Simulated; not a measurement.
# Ba2Ti2O6, r2SCAN +U: a self-consistent calculation at fixed positions

Program: an electronic-structure code (development build), plane waves with its own PAW datasets. The cell matches entry 1507756 of the Crystallography Open Database, at 1.032 times its volume per atom.

## Input

Lengths are in Å, energies in eV and positions fractional. Keys for the starting density, mixing and convergence are left out.

```yaml
crystal:
  lattice:
    - [4.04174584, 4.04174584, 0.0]
    - [0.0, 4.04174584, 4.05902474]
    - [4.04174584, 0.0, 4.05902474]
  atoms:
    - { symbol: Ba, position: [0.0, 0.0, 0.0] }
    - { symbol: Ba, position: [0.5, 0.5, 0.5] }
    - { symbol: Ti, position: [0.259, 0.241, 0.241] }
    - { symbol: Ti, position: [0.759, 0.741, 0.741] }
    - { symbol: O, position: [0.492, 0.008, 0.008] }
    - { symbol: O, position: [0.992, 0.508, 0.508] }
    - { symbol: O, position: [0.4925, 0.5075, 0.0075] }
    - { symbol: O, position: [0.9925, 0.0075, 0.5075] }
    - { symbol: O, position: [0.4925, 0.0075, 0.5075] }
    - { symbol: O, position: [0.9925, 0.5075, 0.0075] }
kpoints:
  mp_grid: { grid: [4, 4, 4], shift: [0.0, 0.0, 0.0] }
magnetization:
  spin_polarized: true
scf:
  occupations: { method: fermi_dirac, width: 0.0634 }
hamiltonian:
  pseudopotentials: { kind: paw }
  xc: r2scan
  hubbard:
    projectors: all-electron-ortho-atomic
    sites: [{ species: Ti, l: d, u_eff: 5.32 }]
total_charge: -1
basis:
  ecutwfc: 500
```

## Result

- Free energy: -20346.7029 eV per cell, -2034.6703 eV per atom (its zero depends on the PAW datasets)
- Energy extrapolated to zero smearing: -20346.7029 eV per cell
- Valence electrons: 81
- k-points at the start of the run: 36 (the crystal's symmetry wasn't imposed)
- Spin: collinear
- Total spin moment of the cell: about 1.0 μB

Electrons near each atom are the smooth valence density's integral over a sphere (radii in Å: Ba 1.40, Ti 1.40, O 0.95). The spheres may overlap, only waves up to 11 Å⁻¹ are summed, and the values aren't ionic charges. The spin moments are the program's own, from other spheres that don't overlap.

| Atom | Electrons | Spin moment, μB |
|---|---|---|
| Ba 1 | 7.46 | 0.00 |
| Ba 2 | 7.46 | 0.00 |
| Ti 3 | 11.66 | 0.67 |
| Ti 4 | 11.52 | 0.03 |
| O 5 | 5.81 | -0.02 |
| O 6 | 5.80 | -0.01 |
| O 7 | 5.79 | 0.00 |
| O 8 | 5.79 | 0.00 |
| O 9 | 5.79 | 0.00 |
| O 10 | 5.79 | 0.00 |

Long-wave Fourier components of the smooth valence density, as its integral over the cell times exp(-iG·r), in electrons:

| h k l | d, Å | Re | Im |
|---|---|---|---|
| 0 0 1 | 4.674 | 0.04 | -0.11 |
| 0 1 0 | 4.674 | 0.04 | -0.11 |
| 1 0 0 | 4.674 | -0.04 | -0.11 |
| 1 1 1 | 4.674 | -0.04 | 0.11 |
| 0 1 1 | 4.059 | -17.1 | -1.06 |
| 1 0 1 | 4.042 | -17.1 | 0.00 |
| 1 1 0 | 4.042 | -17.1 | 0.00 |
| 1 2 1 | 2.864 | 11.1 | 2.50 |
| 1 0 -1 | 2.864 | 11.1 | -2.50 |
| 1 1 2 | 2.864 | 11.1 | 2.50 |
| 1 -1 0 | 2.864 | 11.1 | -2.50 |
| 2 1 1 | 2.858 | 11.0 | 0.00 |
| 0 1 -1 | 2.858 | 11.0 | 0.00 |
| 0 1 2 | 2.446 | -0.03 | 0.22 |

This state isn't known to be the ground state.
